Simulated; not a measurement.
# La3Mg3Nb3, r2SCAN: a self-consistent calculation at fixed positions

Program: an electronic-structure code (development build), plane waves with its own PAW datasets. The cell is a known structure type with other elements put in, at an estimated volume. It was generated, and needn't be a real material.

## Input

Lengths are in Å, energies in eV and positions fractional. Keys for the starting density, mixing and convergence are left out.

```yaml
crystal:
  lattice:
    - [7.277705, 0.0, 0.0]
    - [-3.638853, 6.302681, 0.0]
    - [0.0, 0.0, 4.451016]
  atoms:
    - { symbol: La, position: [0.42374, 0.0, 0.0] }
    - { symbol: La, position: [0.57626, 0.57626, 0.0] }
    - { symbol: La, position: [0.0, 0.42374, 0.0] }
    - { symbol: Mg, position: [0.7552, 0.0, 0.5] }
    - { symbol: Mg, position: [0.2448, 0.2448, 0.5] }
    - { symbol: Mg, position: [0.0, 0.7552, 0.5] }
    - { symbol: Nb, position: [0.0, 0.0, 0.0] }
    - { symbol: Nb, position: [0.6667, 0.3333, 0.5] }
    - { symbol: Nb, position: [0.3333, 0.6667, 0.5] }
kpoints:
  mp_grid: { grid: [3, 3, 4], shift: [0.0, 0.0, 0.5] }
magnetization:
  spin_polarized: false
scf:
  occupations: { method: fermi_dirac, width: 0.0117 }
  lower_state_search: "off"
hamiltonian:
  pseudopotentials: { kind: paw }
  xc: r2scan
basis:
  ecutwfc: 500
```

## Result

- Free energy: -38257.8503 eV per cell, -4250.8723 eV per atom (its zero depends on the PAW datasets)
- Energy extrapolated to zero smearing: -38257.8439 eV per cell
- Valence electrons: 102
- k-points at the start of the run: 8
- Spin: not polarised

Electrons near each atom are the smooth valence density's integral over a sphere (radii in Å: La 1.40, Mg 1.40, Nb 1.40). The spheres may overlap, only waves up to 11 Å⁻¹ are summed, and the values aren't ionic charges.

| Atom | Electrons |
|---|---|
| La 1 | 8.41 |
| La 2 | 8.41 |
| La 3 | 8.41 |
| Mg 4 | 9.25 |
| Mg 5 | 9.25 |
| Mg 6 | 9.25 |
| Nb 7 | 11.36 |
| Nb 8 | 11.43 |
| Nb 9 | 11.43 |

Long-wave Fourier components of the smooth valence density, as its integral over the cell times exp(-iG·r), in electrons:

| h k l | d, Å | Re | Im |
|---|---|---|---|
| 1 0 0 | 6.303 | 3.02 | 0.00 |
| 0 1 0 | 6.303 | 3.02 | 0.00 |
| 1 -1 0 | 6.303 | 3.01 | 0.00 |
| 0 0 1 | 4.451 | -14.4 | 0.00 |
| 1 1 0 | 3.639 | 11.0 | 5.71 |
| 1 -2 0 | 3.639 | 11.0 | 5.71 |
| 2 -1 0 | 3.639 | 11.0 | -5.71 |
| 0 1 1 | 3.636 | 3.95 | 0.00 |
| 0 1 -1 | 3.636 | 3.95 | 0.00 |
| 1 0 1 | 3.636 | 3.95 | 0.00 |
| 1 0 -1 | 3.636 | 3.95 | 0.00 |
| 1 -1 1 | 3.636 | 3.96 | 0.00 |
| 1 -1 -1 | 3.636 | 3.96 | 0.00 |
| 2 0 0 | 3.151 | 2.05 | 0.00 |

This state isn't known to be the ground state.
